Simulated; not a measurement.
# OH2, r2SCAN: a self-consistent calculation at fixed positions

Program: an electronic-structure code (development build), plane waves with its own PAW datasets. The system is an isolated atom, molecule or cluster in a periodic box.

## Input

Lengths are in Å, energies in eV and positions fractional. Keys for the starting density, mixing and convergence are left out.

```yaml
crystal:
  lattice:
    - [9.12654, 0.0, 0.0]
    - [0.0, 8.945634, 0.0]
    - [0.0, 0.0, 8.477498]
  atoms:
    - { symbol: O, position: [0.469055942, 0.464285967, 0.46993738] }
    - { symbol: H, position: [0.436517357, 0.554655034, 0.529985505] }
    - { symbol: H, position: [0.563482643, 0.445344966, 0.53006262] }
kpoints:
  mp_grid: { grid: [1, 1, 1], shift: [0.0, 0.0, 0.0] }
magnetization:
  spin_polarized: false
scf:
  occupations: { method: fixed }
  lower_state_search: "off"
hamiltonian:
  pseudopotentials: { kind: paw }
  xc: r2scan
basis:
  ecutwfc: 500
```

## Result

- Free energy: -600.2536 eV per cell, -200.0845 eV per atom (its zero depends on the PAW datasets)
- Valence electrons: 8
- k-points at the start of the run: 1
- Spin: not polarised

Electrons near each atom are the smooth valence density's integral over a sphere (radii in Å: O 0.95, H 0.66). The spheres may overlap, only waves up to 11 Å⁻¹ are summed, and the values aren't ionic charges.

| Atom | Electrons |
|---|---|
| O 1 | 5.90 |
| H 2 | 0.98 |
| H 3 | 0.94 |

Long-wave Fourier components of the smooth valence density, as its integral over the cell times exp(-iG·r), in electrons:

| h k l | d, Å | Re | Im |
|---|---|---|---|
| 1 0 0 | 9.127 | -7.46 | -1.22 |
| 0 1 0 | 8.946 | -7.42 | -1.41 |
| 0 0 1 | 8.477 | -7.46 | -0.93 |
| 1 1 0 | 6.388 | 6.78 | 2.45 |
| 1 -1 0 | 6.388 | 7.06 | -0.18 |
| 1 0 1 | 6.211 | 6.77 | 2.04 |
| 1 0 -1 | 6.211 | 7.16 | 0.25 |
| 0 1 1 | 6.153 | 6.70 | 2.19 |
| 0 1 -1 | 6.153 | 7.15 | 0.44 |
| 1 1 1 | 5.102 | -5.95 | -3.07 |
| 1 1 -1 | 5.102 | -6.74 | -1.53 |
| 1 -1 1 | 5.102 | -6.63 | -0.74 |
| 1 -1 -1 | 5.102 | -6.57 | 1.08 |
| 2 0 0 | 4.563 | 6.04 | 2.12 |

This state isn't known to be the ground state.
